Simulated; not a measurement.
# GaNaBa4O8, r2SCAN: a self-consistent calculation at fixed positions

Program: an electronic-structure code (development build), plane waves with its own PAW datasets. The cell is a slab in vacuum. It was generated, and needn't be a real material.

## Input

Lengths are in Å, energies in eV and positions fractional. Keys for the starting density, mixing and convergence are left out.

```yaml
crystal:
  lattice:
    - [6.062916, 0.0, 0.0]
    - [2.988764, 8.347085, 0.0]
    - [0.0, 0.0, 22.06719224]
  atoms:
    - { symbol: Ga, position: [0.963807, 0.077032, 0.45316296] }
    - { symbol: Na, position: [0.382416, 0.204517, 0.57821821] }
    - { symbol: Ba, position: [0.010056, 0.990336, 0.60659871] }
    - { symbol: Ba, position: [0.568155, 0.870967, 0.4806439] }
    - { symbol: Ba, position: [0.782188, 0.415477, 0.54585726] }
    - { symbol: Ba, position: [0.358819, 0.277713, 0.42102376] }
    - { symbol: O, position: [0.253653, 0.471533, 0.53721541] }
    - { symbol: O, position: [0.52584, 0.946944, 0.6148128] }
    - { symbol: O, position: [0.164255, 0.632583, 0.51443363] }
    - { symbol: O, position: [0.717124, 0.520957, 0.3851872] }
    - { symbol: O, position: [0.160414, 0.142072, 0.51158866] }
    - { symbol: O, position: [0.704233, 0.135379, 0.5117585] }
    - { symbol: O, position: [0.764629, 0.014728, 0.39625098] }
    - { symbol: O, position: [0.214973, 0.01999, 0.39169965] }
kpoints:
  mp_grid: { grid: [3, 2, 1], shift: [0.0, 0.5, 0.0] }
magnetization:
  spin_polarized: false
scf:
  occupations: { method: fermi_dirac, width: 0.0976 }
  lower_state_search: "off"
hamiltonian:
  pseudopotentials: { kind: paw }
  xc: r2scan
efield:
  axis: 3
  dipole_correction: true
basis:
  ecutwfc: 500
```

## Result

- Free energy: -33682.1422 eV per cell, -2405.8673 eV per atom (its zero depends on the PAW datasets)
- Energy extrapolated to zero smearing: -33681.9115 eV per cell
- Valence electrons: 110
- k-points at the start of the run: 3
- Spin: not polarised

Electrons near each atom are the smooth valence density's integral over a sphere (radii in Å: Ga 1.40, Na 1.40, Ba 1.40, O 0.95). The spheres may overlap, only waves up to 11 Å⁻¹ are summed, and the values aren't ionic charges.

| Atom | Electrons |
|---|---|
| Ga 1 | 12.57 |
| Na 2 | 8.48 |
| Ba 3 | 7.30 |
| Ba 4 | 7.30 |
| Ba 5 | 7.30 |
| Ba 6 | 7.30 |
| O 7 | 5.66 |
| O 8 | 5.46 |
| O 9 | 5.59 |
| O 10 | 5.25 |
| O 11 | 5.65 |
| O 12 | 5.64 |
| O 13 | 5.49 |
| O 14 | 5.47 |

Long-wave Fourier components of the smooth valence density, as its integral over the cell times exp(-iG·r), in electrons:

| h k l | d, Å | Re | Im |
|---|---|---|---|
| 0 0 1 | 22.067 | -97.5 | -1.39 |
| 0 0 2 | 11.034 | 65.6 | 1.96 |
| 0 1 0 | 8.347 | 28.4 | -23.6 |
| 0 1 1 | 7.807 | -24.8 | 22.1 |
| 0 1 -1 | 7.807 | -22.6 | 21.4 |
| 0 0 3 | 7.356 | -28.2 | -0.98 |
| 0 1 2 | 6.657 | 12.9 | -14.4 |
| 0 1 -2 | 6.657 | 10.7 | -18.7 |
| 1 0 0 | 5.708 | 1.41 | -2.12 |
| 1 1 0 | 5.689 | 0.18 | 0.98 |
| 1 0 1 | 5.526 | 2.13 | -0.05 |
| 1 0 -1 | 5.526 | -6.43 | 5.34 |
| 0 1 3 | 5.519 | 1.64 | 1.01 |
| 0 1 -3 | 5.519 | 1.07 | 17.3 |

This state isn't known to be the ground state.
